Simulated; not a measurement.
# H3B2Nd2Bi2O4Cs, PBE: a self-consistent calculation at fixed positions

Program: an electronic-structure code (development build), plane waves with its own PAW datasets. The cell is a stack of two films. It was generated, and needn't be a real material.

## Input

Lengths are in Å, energies in eV and positions fractional. Keys for the starting density, mixing and convergence are left out.

```yaml
crystal:
  lattice:
    - [4.526934, 0.003256, -0.007462]
    - [0.002491, 3.469548, 0.001595]
    - [-0.024083, 0.006727, 14.64235]
  atoms:
    - { symbol: H, position: [0.881113, 0.981186, 0.023951] }
    - { symbol: H, position: [0.394145, 0.967093, 0.02352] }
    - { symbol: H, position: [0.12668, 0.975727, 0.153009] }
    - { symbol: B, position: [0.143256, 0.472223, 0.248351] }
    - { symbol: B, position: [0.142297, 0.489787, 0.066213] }
    - { symbol: Nd, position: [0.643493, 0.488205, 0.155161] }
    - { symbol: Nd, position: [0.623036, 0.558663, 0.345223] }
    - { symbol: Bi, position: [0.112537, 0.023451, 0.848589] }
    - { symbol: Bi, position: [0.114866, 0.04229, 0.536796] }
    - { symbol: O, position: [0.113687, 0.562059, 0.929249] }
    - { symbol: O, position: [0.609155, 0.062095, 0.918057] }
    - { symbol: O, position: [0.112871, 0.572106, 0.452733] }
    - { symbol: O, position: [0.61612, 0.047498, 0.454927] }
    - { symbol: Cs, position: [0.608811, 0.556013, 0.692164] }
kpoints:
  mp_grid: { grid: [4, 5, 2], shift: [0.0, 0.5, 0.5] }
magnetization:
  spin_polarized: false
scf:
  occupations: { method: fermi_dirac }
  lower_state_search: "off"
hamiltonian:
  pseudopotentials: { kind: paw }
  xc: pbe
basis:
  ecutwfc: 420
```

## Result

- Free energy: -47741.1624 eV per cell, -3410.0830 eV per atom (its zero depends on the PAW datasets)
- Energy extrapolated to zero smearing: -47740.6829 eV per cell
- Valence electrons: 100
- k-points at the start of the run: 20
- Spin: not polarised

Electrons near each atom are the smooth valence density's integral over a sphere (radii in Å: H 0.66, B 1.15, Nd 1.40, Bi 1.40, O 0.95, Cs 1.40). The spheres may overlap, only waves up to 11 Å⁻¹ are summed, and the values aren't ionic charges.

| Atom | Electrons |
|---|---|
| H 1 | 0.48 |
| H 2 | 0.48 |
| H 3 | 0.49 |
| B 4 | 2.38 |
| B 5 | 2.22 |
| Nd 6 | 11.70 |
| Nd 7 | 11.66 |
| Bi 8 | 12.90 |
| Bi 9 | 12.88 |
| O 10 | 5.65 |
| O 11 | 5.40 |
| O 12 | 5.65 |
| O 13 | 5.57 |
| Cs 14 | 6.74 |

Long-wave Fourier components of the smooth valence density, as its integral over the cell times exp(-iG·r), in electrons:

| h k l | d, Å | Re | Im |
|---|---|---|---|
| 0 0 1 | 14.642 | -4.34 | -2.34 |
| 0 0 2 | 7.321 | 10.0 | 14.1 |
| 0 0 3 | 4.881 | -18.9 | 5.31 |
| 1 0 0 | 4.527 | 2.41 | -0.32 |
| 1 0 -1 | 4.329 | -12.6 | -12.2 |
| 1 0 1 | 4.321 | 12.9 | 12.6 |
| 1 0 -2 | 3.856 | 6.71 | -13.3 |
| 1 0 2 | 3.845 | 14.2 | -6.40 |
| 0 0 4 | 3.661 | -10.2 | 7.12 |
| 0 1 0 | 3.470 | -1.95 | 0.45 |
| 0 1 1 | 3.377 | -0.12 | 18.5 |
| 0 1 -1 | 3.375 | -4.79 | -20.8 |
| 1 0 -3 | 3.325 | -22.3 | 1.66 |
| 1 0 3 | 3.314 | -5.31 | 19.4 |

This state isn't known to be the ground state.
